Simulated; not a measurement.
# V2SiMn3Dy3, PBE: a self-consistent calculation at fixed positions

Program: an electronic-structure code (development build), plane waves with its own PAW datasets. The cell is a known structure type with other elements put in, at an estimated volume. It was generated, and needn't be a real material.

## Input

Lengths are in Å, energies in eV and positions fractional. Keys for the starting density, mixing and convergence are left out.

```yaml
crystal:
  lattice:
    - [3.477871, 6.023848, 0.0]
    - [-3.477871, 6.023848, 0.0]
    - [0.0, 0.0, 4.246168]
  atoms:
    - { symbol: V, position: [0.3333, 0.3334, 0.0] }
    - { symbol: V, position: [0.6667, 0.6666, 0.0] }
    - { symbol: Si, position: [0.0, 0.0, 0.5] }
    - { symbol: Mn, position: [0.237, 0.763, 0.0] }
    - { symbol: Mn, position: [0.763, 0.0, 0.0] }
    - { symbol: Mn, position: [0.0, 0.237, 0.0] }
    - { symbol: Dy, position: [0.567, 0.433, 0.5] }
    - { symbol: Dy, position: [0.433, 0.0, 0.5] }
    - { symbol: Dy, position: [0.0, 0.567, 0.5] }
kpoints:
  mp_grid: { grid: [3, 3, 4], shift: [0.0, 0.0, 0.0] }
magnetization:
  spin_polarized: false
scf:
  occupations: { method: fermi_dirac }
  lower_state_search: "off"
hamiltonian:
  pseudopotentials: { kind: paw }
  xc: pbe
basis:
  ecutwfc: 420
```

## Result

- Free energy: -49958.8813 eV per cell, -5550.9868 eV per atom (its zero depends on the PAW datasets)
- Energy extrapolated to zero smearing: -49957.6691 eV per cell
- Valence electrons: 135
- k-points at the start of the run: 12
- Spin: not polarised

Electrons near each atom are the smooth valence density's integral over a sphere (radii in Å: V 1.40, Si 1.40, Mn 1.40, Dy 1.40). The spheres may overlap, only waves up to 11 Å⁻¹ are summed, and the values aren't ionic charges.

| Atom | Electrons |
|---|---|
| V 1 | 12.06 |
| V 2 | 12.06 |
| Si 3 | 3.26 |
| Mn 4 | 14.29 |
| Mn 5 | 14.29 |
| Mn 6 | 14.29 |
| Dy 7 | 17.96 |
| Dy 8 | 17.96 |
| Dy 9 | 17.96 |

Long-wave Fourier components of the smooth valence density, as its integral over the cell times exp(-iG·r), in electrons:

| h k l | d, Å | Re | Im |
|---|---|---|---|
| 0 1 0 | 6.024 | -7.17 | 0.00 |
| 1 1 0 | 6.024 | -7.15 | 0.00 |
| 1 0 0 | 6.024 | -7.15 | 0.00 |
| 0 0 1 | 4.246 | 8.94 | 0.00 |
| 1 2 0 | 3.478 | -5.64 | -1.04 |
| 1 -1 0 | 3.478 | -5.64 | -1.04 |
| 2 1 0 | 3.478 | -5.64 | 1.04 |
| 0 1 1 | 3.471 | 13.9 | 0.00 |
| 0 1 -1 | 3.471 | 13.9 | 0.00 |
| 1 1 1 | 3.471 | 13.9 | 0.00 |
| 1 1 -1 | 3.471 | 13.9 | 0.00 |
| 1 0 1 | 3.471 | 13.9 | 0.00 |
| 1 0 -1 | 3.471 | 13.9 | 0.00 |
| 0 2 0 | 3.012 | 12.2 | 0.00 |

This state isn't known to be the ground state.
